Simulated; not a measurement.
# TmN, PBE: a self-consistent calculation at fixed positions

Program: an electronic-structure code (development build), plane waves with its own PAW datasets. The cell matches entry 9008751 of the Crystallography Open Database, at 0.984 times its volume per atom.

## Input

Lengths are in Å, energies in eV and positions fractional. Keys for the starting density, mixing and convergence are left out.

```yaml
crystal:
  lattice:
    - [0.0, 2.391222, 2.391222]
    - [2.391222, 0.0, 2.391222]
    - [2.391222, 2.391222, 0.0]
  atoms:
    - { symbol: Tm, position: [0.0, 0.0, 0.0] }
    - { symbol: "N", position: [0.5, 0.5, 0.5] }
kpoints:
  mp_grid: { grid: [6, 6, 6], shift: [0.0, 0.0, 0.0] }
magnetization:
  spin_polarized: false
scf:
  occupations: { method: fermi_dirac }
  lower_state_search: "off"
hamiltonian:
  pseudopotentials: { kind: paw }
  xc: pbe
basis:
  ecutwfc: 420
```

## Result

- Free energy: -13297.9091 eV per cell, -6648.9545 eV per atom (its zero depends on the PAW datasets)
- Energy extrapolated to zero smearing: -13297.7525 eV per cell
- Valence electrons: 28
- k-points at the start of the run: 16
- Spin: not polarised

Electrons near each atom are the smooth valence density's integral over a sphere (radii in Å: Tm 1.40, N 1.02). The spheres may overlap, only waves up to 11 Å⁻¹ are summed, and the values aren't ionic charges.

| Atom | Electrons |
|---|---|
| Tm 1 | 21.06 |
| N 2 | 4.82 |

Long-wave Fourier components of the smooth valence density, as its integral over the cell times exp(-iG·r), in electrons:

| h k l | d, Å | Re | Im |
|---|---|---|---|
| 0 0 1 | 2.761 | 11.7 | 0.00 |
| 0 1 0 | 2.761 | 11.7 | 0.00 |
| 1 0 0 | 2.761 | 11.7 | 0.00 |
| 1 1 1 | 2.761 | 11.7 | 0.00 |
| 0 1 1 | 2.391 | 16.3 | 0.00 |
| 1 0 1 | 2.391 | 16.3 | 0.00 |
| 1 1 0 | 2.391 | 16.3 | 0.00 |
| 1 2 1 | 1.691 | 10.9 | 0.00 |
| 2 1 1 | 1.691 | 10.9 | 0.00 |
| 0 1 -1 | 1.691 | 10.9 | 0.00 |
| 1 0 -1 | 1.691 | 10.9 | 0.00 |
| 1 1 2 | 1.691 | 10.9 | 0.00 |
| 1 -1 0 | 1.691 | 10.9 | 0.00 |
| 1 1 -1 | 1.442 | 6.73 | 0.00 |

This state isn't known to be the ground state.
